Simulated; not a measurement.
# Y2Se6Ag2Fe2, r2SCAN: a self-consistent calculation at fixed positions

Program: an electronic-structure code (development build), plane waves with its own PAW datasets. The cell is a known structure type with other elements put in, then strained and with its atoms displaced. It was generated, and needn't be a real material.

## Input

Lengths are in Å, energies in eV and positions fractional. Keys for the starting density, mixing and convergence are left out.

```yaml
crystal:
  lattice:
    - [4.009214, -0.007025, -0.010097]
    - [2.016233, -6.570071, 0.04211]
    - [0.025335, 0.071502, -9.958106]
  atoms:
    - { symbol: "Y", position: [0.002721, 0.995491, 0.002157] }
    - { symbol: "Y", position: [0.983437, 0.000247, 0.495625] }
    - { symbol: Se, position: [0.647255, 0.730885, 0.950004] }
    - { symbol: Se, position: [0.359786, 0.281775, 0.445582] }
    - { symbol: Se, position: [0.370884, 0.269002, 0.045604] }
    - { symbol: Se, position: [0.631259, 0.726033, 0.553677] }
    - { symbol: Ag, position: [0.542023, 0.935525, 0.745599] }
    - { symbol: Ag, position: [0.473827, 0.062957, 0.250885] }
    - { symbol: Se, position: [0.066331, 0.846367, 0.245327] }
    - { symbol: Se, position: [0.933685, 0.150963, 0.747765] }
    - { symbol: Fe, position: [0.244244, 0.503989, 0.748153] }
    - { symbol: Fe, position: [0.747375, 0.508218, 0.25085] }
kpoints:
  mp_grid: { grid: [5, 3, 2], shift: [0.5, 0.5, 0.5] }
magnetization:
  spin_polarized: false
scf:
  occupations: { method: fermi_dirac }
  lower_state_search: "off"
hamiltonian:
  pseudopotentials: { kind: paw }
  xc: r2scan
basis:
  ecutwfc: 500
```

## Result

- Free energy: -64767.6134 eV per cell, -5397.3011 eV per atom (its zero depends on the PAW datasets)
- Energy extrapolated to zero smearing: -64767.4914 eV per cell
- Valence electrons: 188
- k-points at the start of the run: 15
- Spin: not polarised

Electrons near each atom are the smooth valence density's integral over a sphere (radii in Å: Y 1.40, Se 1.40, Ag 1.40, Fe 1.40). The spheres may overlap, only waves up to 11 Å⁻¹ are summed, and the values aren't ionic charges.

| Atom | Electrons |
|---|---|
| Y 1 | 9.10 |
| Y 2 | 9.03 |
| Se 3 | 15.18 |
| Se 4 | 15.18 |
| Se 5 | 15.17 |
| Se 6 | 15.22 |
| Ag 7 | 18.51 |
| Ag 8 | 18.48 |
| Se 9 | 15.36 |
| Se 10 | 15.31 |
| Fe 11 | 14.69 |
| Fe 12 | 14.69 |

Long-wave Fourier components of the smooth valence density, as its integral over the cell times exp(-iG·r), in electrons:

| h k l | d, Å | Re | Im |
|---|---|---|---|
| 0 0 1 | 9.957 | -0.23 | -0.07 |
| 0 1 0 | 6.566 | 28.8 | 1.74 |
| 0 1 -1 | 5.518 | 8.31 | 0.37 |
| 0 1 1 | 5.446 | -5.74 | 0.32 |
| 0 0 2 | 4.979 | -27.1 | -1.13 |
| 0 1 -2 | 3.995 | -10.6 | 0.07 |
| 0 1 2 | 3.940 | -6.27 | -2.65 |
| 1 1 0 | 3.838 | -27.3 | 3.18 |
| 1 0 0 | 3.831 | -24.7 | 2.47 |
| 1 0 1 | 3.586 | -1.91 | 0.91 |
| 1 1 1 | 3.582 | 3.82 | 0.15 |
| 1 1 -1 | 3.581 | -5.29 | 1.24 |
| 1 0 -1 | 3.564 | 3.38 | -0.52 |
| 0 0 3 | 3.319 | 3.73 | -0.21 |

This state isn't known to be the ground state.
